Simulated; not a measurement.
# Fe2I2, PBE: a self-consistent calculation at fixed positions

Program: an electronic-structure code (development build), plane waves with its own PAW datasets. The cell is a known structure type with other elements put in, at an estimated volume. It was generated, and needn't be a real material.

## Input

Lengths are in Å, energies in eV and positions fractional. Keys for the starting density, mixing and convergence are left out.

```yaml
crystal:
  lattice:
    - [4.12675283, 0.0, 0.0]
    - [2.06337691, -5.81816322, 0.0]
    - [0.0, 0.0, -4.72928489]
  atoms:
    - { symbol: Fe, position: [0.392, 0.216, 0.75], spin: 4, spin_axis: [1.0, 0.0, 0.0] }
    - { symbol: Fe, position: [0.608, 0.784, 0.25], spin: 4, spin_axis: [1.0, 0.0, 0.0] }
    - { symbol: I, position: [0.1333, 0.7334, 0.75] }
    - { symbol: I, position: [0.8667, 0.2666, 0.25] }
kpoints:
  mp_grid: { grid: [5, 3, 4], shift: [0.5, 0.0, 0.0] }
magnetization:
  noncollinear: true
  spin_orbit: false
  spin_spiral: { q: [0.0, 0.0, 0.5] }
scf:
  occupations: { method: fermi_dirac }
hamiltonian:
  pseudopotentials: { kind: paw }
  xc: pbe
basis:
  ecutwfc: 420
```

## Result

- Free energy: -23983.5929 eV per cell, -5995.8982 eV per atom (its zero depends on the PAW datasets)
- Energy extrapolated to zero smearing: -23983.5345 eV per cell
- Valence electrons: 66
- k-points at the start of the run: 24
- Spin: spinor wavefunctions

Electrons near each atom are the smooth valence density's integral over a sphere (radii in Å: Fe 1.40, I 1.40). The spheres may overlap, only waves up to 11 Å⁻¹ are summed, and the values aren't ionic charges. The spin moments are the program's own, under a smooth weight round each atom that overlaps its neighbours', so an atom can show some of a neighbour's spin and they needn't add up to the total. Each is in the spiral's frame at its atom.

| Atom | Electrons | Spin moment (x, y, z), μB |
|---|---|---|
| Fe 1 | 14.83 | 2.87, 0.00, 0.00 |
| Fe 2 | 14.83 | 2.87, 0.00, 0.00 |
| I 3 | 15.04 | 0.01, 0.00, 0.00 |
| I 4 | 15.04 | 0.01, 0.00, 0.00 |

Long-wave Fourier components of the smooth valence density, as its integral over the cell times exp(-iG·r), in electrons:

| h k l | d, Å | Re | Im |
|---|---|---|---|
| 0 1 0 | 5.818 | 3.06 | 0.00 |
| 1 0 0 | 3.889 | -3.66 | 0.00 |
| 1 1 0 | 3.889 | -3.66 | 0.00 |
| 0 1 1 | 3.670 | 1.10 | 0.00 |
| 0 1 -1 | 3.670 | -1.10 | 0.00 |
| 1 0 1 | 3.004 | 29.3 | 0.00 |
| 1 0 -1 | 3.004 | -29.3 | 0.00 |
| 1 1 1 | 3.004 | -29.3 | 0.00 |
| 1 1 -1 | 3.004 | 29.3 | 0.00 |
| 0 2 0 | 2.909 | -39.6 | 0.00 |
| 1 2 0 | 2.826 | -5.61 | 0.00 |
| 1 -1 0 | 2.826 | -5.61 | 0.00 |
| 0 2 1 | 2.478 | 11.8 | 0.00 |
| 0 2 -1 | 2.478 | -11.8 | 0.00 |

This state isn't known to be the ground state.
